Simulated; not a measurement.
# PbOYb3, HSE06: a self-consistent calculation at fixed positions

Program: an electronic-structure code (development build), plane waves with its own PAW datasets. The cell is strained, with displaced atoms. It was generated, and needn't be a real material.

## Input

Lengths are in Å, energies in eV and positions fractional. Keys for the starting density, mixing and convergence are left out.

```yaml
crystal:
  lattice:
    - [4.806939, -0.041323, -0.054595]
    - [-0.041323, 4.953838, 0.039329]
    - [-0.054595, 0.039329, 4.892738]
  atoms:
    - { symbol: Pb, position: [0.023987, 0.99685, 0.98702], spin: 0.0 }
    - { symbol: O, position: [0.502387, 0.498651, 0.489483], spin: 0.0 }
    - { symbol: Yb, position: [0.00883, 0.515407, 0.509061], spin: 1.0 }
    - { symbol: Yb, position: [0.485847, 0.014782, 0.508067], spin: 1.0 }
    - { symbol: Yb, position: [0.498286, 0.499907, 0.994724], spin: 1.0 }
kpoints:
  mp_grid: { grid: [2, 2, 2], shift: [0, 0, 0] }
magnetization:
  spin_polarized: true
scf:
  occupations: { method: fermi_dirac, width: 0.0732 }
hamiltonian:
  pseudopotentials: { kind: paw }
  xc: hse06
basis:
  ecutwfc: 420
```

## Result

The hybrid ran on the mesh above. Its free energy and density were then corrected to a 4×4×4 mesh, by adding the change that a PBE run showed between the two meshes.

- Free energy: -53863.7784 eV per cell, -10772.7557 eV per atom (its zero depends on the PAW datasets)
- Valence electrons: 92
- k-points at the start of the run: 8
- Spin: collinear, with every site's spin moment under 0.01 μB

Electrons near each atom are the smooth valence density's integral over a sphere (radii in Å: Pb 1.40, O 0.95, Yb 1.40). The spheres may overlap, only waves up to 11 Å⁻¹ are summed, and the values aren't ionic charges.

| Atom | Electrons |
|---|---|
| Pb 1 | 12.20 |
| O 2 | 5.70 |
| Yb 3 | 22.18 |
| Yb 4 | 22.16 |
| Yb 5 | 22.16 |

Long-wave Fourier components of the smooth valence density, as its integral over the cell times exp(-iG·r), in electrons:

| h k l | d, Å | Re | Im |
|---|---|---|---|
| 0 1 0 | 4.953 | -14.8 | 0.24 |
| 0 0 1 | 4.891 | -14.8 | 3.41 |
| 1 0 0 | 4.806 | -14.9 | -4.71 |
| 0 1 1 | 3.508 | -4.32 | 0.49 |
| 1 -1 0 | 3.478 | -4.07 | -5.40 |
| 1 0 -1 | 3.467 | -4.66 | 0.44 |
| 0 1 -1 | 3.453 | -4.30 | -0.20 |
| 1 1 0 | 3.421 | -4.20 | 1.82 |
| 1 0 1 | 3.390 | -4.26 | 1.55 |
| 1 -1 -1 | 2.872 | 50.3 | 3.54 |
| 1 1 -1 | 2.810 | 50.1 | -2.30 |
| 1 -1 1 | 2.799 | 50.0 | 1.70 |
| 1 1 1 | 2.796 | 49.8 | -4.05 |
| 0 2 0 | 2.476 | 53.2 | -5.21 |

This state isn't known to be the ground state.
